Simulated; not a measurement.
# Au3Ga3La3, r2SCAN: a self-consistent calculation at fixed positions

Program: an electronic-structure code (development build), plane waves with its own PAW datasets. The cell is a crystal's, with a point defect. It was generated, and needn't be a real material.

## Input

Lengths are in Å, energies in eV and positions fractional. Keys for the starting density, mixing and convergence are left out.

```yaml
crystal:
  lattice:
    - [7.446875, -0.037812, -0.113539]
    - [-3.756184, 6.612998, -0.080254]
    - [-0.063404, -0.088355, 4.142077]
  atoms:
    - { symbol: Au, position: [0.026513, 0.967111, 0.556991] }
    - { symbol: Ga, position: [0.213974, 0.975415, 0.98415] }
    - { symbol: Ga, position: [0.791871, 0.758742, 0.979377] }
    - { symbol: Au, position: [0.98598, 0.262719, 0.916163] }
    - { symbol: Au, position: [0.33795, 0.652492, 0.043709] }
    - { symbol: Ga, position: [0.700671, 0.317152, 0.964495] }
    - { symbol: La, position: [0.641446, 0.02723, 0.467555] }
    - { symbol: La, position: [0.414668, 0.418745, 0.422864] }
    - { symbol: La, position: [0.955119, 0.558068, 0.529184] }
kpoints:
  mp_grid: { grid: [3, 3, 4], shift: [0.0, 0.0, 0.5] }
magnetization:
  spin_polarized: false
scf:
  occupations: { method: fermi_dirac, width: 0.041 }
  lower_state_search: "off"
hamiltonian:
  pseudopotentials: { kind: paw }
  xc: r2scan
basis:
  ecutwfc: 500
```

## Result

- Free energy: -69658.8521 eV per cell, -7739.8725 eV per atom (its zero depends on the PAW datasets)
- Energy extrapolated to zero smearing: -69658.8399 eV per cell
- Valence electrons: 129
- k-points at the start of the run: 18
- Spin: not polarised

Electrons near each atom are the smooth valence density's integral over a sphere (radii in Å: Au 1.40, Ga 1.40, La 1.40). The spheres may overlap, only waves up to 11 Å⁻¹ are summed, and the values aren't ionic charges.

| Atom | Electrons |
|---|---|
| Au 1 | 18.22 |
| Ga 2 | 12.30 |
| Ga 3 | 12.11 |
| Au 4 | 18.05 |
| Au 5 | 18.00 |
| Ga 6 | 12.51 |
| La 7 | 8.29 |
| La 8 | 8.24 |
| La 9 | 8.42 |

Long-wave Fourier components of the smooth valence density, as its integral over the cell times exp(-iG·r), in electrons:

| h k l | d, Å | Re | Im |
|---|---|---|---|
| 0 1 0 | 6.589 | 5.93 | 0.68 |
| 1 -1 0 | 6.512 | 5.10 | 4.62 |
| 1 0 0 | 6.451 | 22.4 | 0.12 |
| 0 0 1 | 4.138 | 26.7 | 10.2 |
| 1 -2 0 | 3.802 | 12.1 | -28.2 |
| 1 1 0 | 3.765 | 26.6 | -9.81 |
| 2 -1 0 | 3.722 | 17.6 | -7.65 |
| 0 1 -1 | 3.573 | -18.3 | -6.17 |
| 1 0 -1 | 3.561 | 2.39 | -18.6 |
| 1 -1 -1 | 3.502 | -14.6 | 7.00 |
| 1 -1 1 | 3.483 | -9.70 | 11.0 |
| 0 1 1 | 3.439 | -2.83 | 6.54 |
| 1 0 1 | 3.410 | -9.43 | 14.7 |
| 0 2 0 | 3.295 | -1.89 | 5.59 |

This state isn't known to be the ground state.
